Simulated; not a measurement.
# Rb4H4, r2SCAN: a self-consistent calculation at fixed positions

Program: an electronic-structure code (development build), plane waves with its own PAW datasets. The cell is a slab in vacuum. It was generated, and needn't be a real material.

## Input

Lengths are in Å, energies in eV and positions fractional. Keys for the starting density, mixing and convergence are left out.

```yaml
crystal:
  lattice:
    - [4.299929, 0.0, 0.0]
    - [2.123054, 3.62923, 0.0]
    - [0.0, 0.0, 23.342616]
  atoms:
    - { symbol: Rb, position: [0.014094, 0.068247, 0.022169] }
    - { symbol: Rb, position: [0.378628, 0.419294, 0.189336] }
    - { symbol: Rb, position: [0.762323, 0.743432, 0.322459] }
    - { symbol: Rb, position: [0.05287, 0.086277, 0.473778] }
    - { symbol: H, position: [0.67799, 0.71836, 0.107336] }
    - { symbol: H, position: [0.086009, 0.040194, 0.255089] }
    - { symbol: H, position: [0.314415, 0.423877, 0.396765] }
    - { symbol: H, position: [0.644463, 0.773066, 0.553991] }
kpoints:
  mp_grid: { grid: [5, 5, 1], shift: [0.0, 0.5, 0.0] }
magnetization:
  spin_polarized: false
scf:
  occupations: { method: fermi_dirac }
  lower_state_search: "off"
hamiltonian:
  pseudopotentials: { kind: paw }
  xc: r2scan
basis:
  ecutwfc: 500
```

## Result

- Free energy: -13175.5150 eV per cell, -1646.9394 eV per atom (its zero depends on the PAW datasets)
- Energy extrapolated to zero smearing: -13175.4631 eV per cell
- Valence electrons: 40
- k-points at the start of the run: 13
- Spin: not polarised

Electrons near each atom are the smooth valence density's integral over a sphere (radii in Å: Rb 1.40, H 0.66). The spheres may overlap, only waves up to 11 Å⁻¹ are summed, and the values aren't ionic charges.

| Atom | Electrons |
|---|---|
| Rb 1 | 7.45 |
| Rb 2 | 7.47 |
| Rb 3 | 7.47 |
| Rb 4 | 7.45 |
| H 5 | 0.59 |
| H 6 | 0.62 |
| H 7 | 0.61 |
| H 8 | 0.53 |

Long-wave Fourier components of the smooth valence density, as its integral over the cell times exp(-iG·r), in electrons:

| h k l | d, Å | Re | Im |
|---|---|---|---|
| 0 0 1 | 23.343 | -1.67 | -20.7 |
| 0 0 2 | 11.671 | 4.97 | 0.52 |
| 0 0 3 | 7.781 | 0.27 | -2.04 |
| 0 0 4 | 5.836 | 9.24 | -0.31 |
| 0 0 5 | 4.668 | 1.65 | -2.23 |
| 0 0 6 | 3.890 | 12.4 | -1.95 |
| 1 0 0 | 3.712 | 6.24 | -0.42 |
| 1 1 0 | 3.688 | 3.27 | -2.17 |
| 1 0 1 | 3.666 | -0.64 | -0.51 |
| 1 0 -1 | 3.666 | -1.08 | -2.65 |
| 1 1 1 | 3.642 | 7.47 | 3.92 |
| 1 1 -1 | 3.642 | 0.73 | 0.67 |
| 0 1 0 | 3.629 | 4.38 | -1.03 |
| 0 1 1 | 3.586 | 0.43 | 0.36 |

This state isn't known to be the ground state.
